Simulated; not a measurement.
# Zn5Cl, a composed functional: a self-consistent calculation at fixed positions

Program: an electronic-structure code (development build), plane waves with its own PAW datasets. The cell is a known structure type with other elements put in, then strained and with its atoms displaced. It was generated, and needn't be a real material.

## Input

Lengths are in Å, energies in eV and positions fractional. Keys for the starting density, mixing and convergence are left out.

```yaml
crystal:
  lattice:
    - [2.479837, 4.43644, -0.028802]
    - [-2.809625, 4.626844, 0.035467]
    - [-0.050041, 0.002996, 4.05431]
  atoms:
    - { symbol: Zn, position: [0.339662, 0.332118, 0.988724] }
    - { symbol: Zn, position: [0.667964, 0.663988, 0.007764] }
    - { symbol: Cl, position: [0.00441, 0.996824, 0.003292] }
    - { symbol: Zn, position: [0.494952, 0.506806, 0.473405] }
    - { symbol: Zn, position: [0.50101, 0.009577, 0.496501] }
    - { symbol: Zn, position: [0.988795, 0.501724, 0.489531] }
kpoints:
  mp_grid: { grid: [4, 4, 5], shift: [0.5, 0.5, 0.0] }
magnetization:
  spin_polarized: false
scf:
  occupations: { method: fermi_dirac }
  lower_state_search: "off"
hamiltonian:
  pseudopotentials: { kind: paw }
  xc: { exchange: rpbe, correlation: pbe }
basis:
  ecutwfc: 420
```

## Result

- Free energy: -17704.4168 eV per cell, -2950.7361 eV per atom (its zero depends on the PAW datasets)
- Energy extrapolated to zero smearing: -17704.3876 eV per cell
- Valence electrons: 67
- k-points at the start of the run: 40
- Spin: not polarised

Electrons near each atom are the smooth valence density's integral over a sphere (radii in Å: Zn 1.40, Cl 1.28). The spheres may overlap, only waves up to 11 Å⁻¹ are summed, and the values aren't ionic charges.

| Atom | Electrons |
|---|---|
| Zn 1 | 11.40 |
| Zn 2 | 11.41 |
| Cl 3 | 6.18 |
| Zn 4 | 11.46 |
| Zn 5 | 11.34 |
| Zn 6 | 11.50 |

Long-wave Fourier components of the smooth valence density, as its integral over the cell times exp(-iG·r), in electrons:

| h k l | d, Å | Re | Im |
|---|---|---|---|
| 0 1 0 | 4.709 | -15.1 | -0.09 |
| 1 1 0 | 4.523 | -14.5 | 0.03 |
| 1 0 0 | 4.422 | -15.0 | 0.56 |
| 0 0 1 | 4.053 | -4.60 | -2.35 |
| 0 1 1 | 3.106 | 4.47 | 1.70 |
| 0 1 -1 | 3.039 | 2.51 | -1.60 |
| 1 1 1 | 3.019 | 3.06 | -0.72 |
| 1 0 -1 | 3.019 | 2.43 | -1.13 |
| 1 1 -1 | 3.018 | 4.92 | 0.91 |
| 1 0 1 | 2.958 | 4.09 | 0.58 |
| 1 2 0 | 2.704 | 11.1 | 1.86 |
| 1 -1 0 | 2.639 | 10.8 | -1.20 |
| 2 1 0 | 2.540 | 10.5 | -2.33 |
| 0 2 0 | 2.355 | 16.8 | -1.72 |

This state isn't known to be the ground state.
